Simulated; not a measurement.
# F6KYCs2, PBE: a self-consistent calculation at fixed positions

Program: an electronic-structure code (development build), plane waves with its own PAW datasets. The cell is strained, with displaced atoms. It was generated, and needn't be a real material.

## Input

Lengths are in Å, energies in eV and positions fractional. Keys for the starting density, mixing and convergence are left out.

```yaml
crystal:
  lattice:
    - [-0.081259, 4.807944, 4.753819]
    - [4.786173, 0.012241, 4.660319]
    - [4.88643, 4.814701, -0.088015]
  atoms:
    - { symbol: F, position: [0.774845, 0.222089, 0.235711] }
    - { symbol: F, position: [0.226439, 0.780511, 0.221874] }
    - { symbol: F, position: [0.241298, 0.761191, 0.762286] }
    - { symbol: F, position: [0.767104, 0.228006, 0.78643] }
    - { symbol: F, position: [0.230512, 0.220773, 0.781951] }
    - { symbol: F, position: [0.77714, 0.781987, 0.21808] }
    - { symbol: K, position: [0.500141, 0.503419, 0.495085] }
    - { symbol: "Y", position: [0.005169, 0.002763, 0.994011] }
    - { symbol: Cs, position: [0.250066, 0.256907, 0.236076] }
    - { symbol: Cs, position: [0.745567, 0.769042, 0.738652] }
kpoints:
  mp_grid: { grid: [3, 4, 3], shift: [0.0, 0.5, 0.0] }
magnetization:
  spin_polarized: false
scf:
  occupations: { method: fermi_dirac }
  lower_state_search: "off"
hamiltonian:
  pseudopotentials: { kind: paw }
  xc: pbe
basis:
  ecutwfc: 420
```

## Result

- Free energy: -21594.8060 eV per cell, -2159.4806 eV per atom (its zero depends on the PAW datasets)
- Energy extrapolated to zero smearing: -21594.8060 eV per cell
- Valence electrons: 80
- k-points at the start of the run: 18
- Spin: not polarised

Electrons near each atom are the smooth valence density's integral over a sphere (radii in Å: F 0.96, K 1.40, Y 1.40, Cs 1.40). The spheres may overlap, only waves up to 11 Å⁻¹ are summed, and the values aren't ionic charges.

| Atom | Electrons |
|---|---|
| F 1 | 6.69 |
| F 2 | 6.71 |
| F 3 | 6.68 |
| F 4 | 6.71 |
| F 5 | 6.72 |
| F 6 | 6.71 |
| K 7 | 7.87 |
| Y 8 | 9.11 |
| Cs 9 | 6.68 |
| Cs 10 | 6.68 |

Long-wave Fourier components of the smooth valence density, as its integral over the cell times exp(-iG·r), in electrons:

| h k l | d, Å | Re | Im |
|---|---|---|---|
| 0 0 1 | 5.628 | 7.60 | 0.01 |
| 1 0 0 | 5.618 | 5.89 | -0.34 |
| 1 1 1 | 5.493 | 5.96 | -0.28 |
| 0 1 0 | 5.475 | 7.83 | 0.00 |
| 0 1 1 | 4.874 | 16.7 | -1.33 |
| 1 0 1 | 4.805 | 17.2 | -1.63 |
| 1 1 0 | 4.749 | 17.2 | 0.57 |
| 1 0 -1 | 3.467 | 8.45 | 0.38 |
| 1 1 2 | 3.429 | 8.36 | 1.16 |
| 1 -1 0 | 3.415 | 8.18 | 1.22 |
| 2 1 1 | 3.380 | 8.17 | 0.24 |
| 0 1 -1 | 3.376 | 8.74 | -1.16 |
| 1 2 1 | 3.339 | 7.91 | -1.69 |
| 0 1 2 | 2.962 | 1.65 | -0.36 |

This state isn't known to be the ground state.
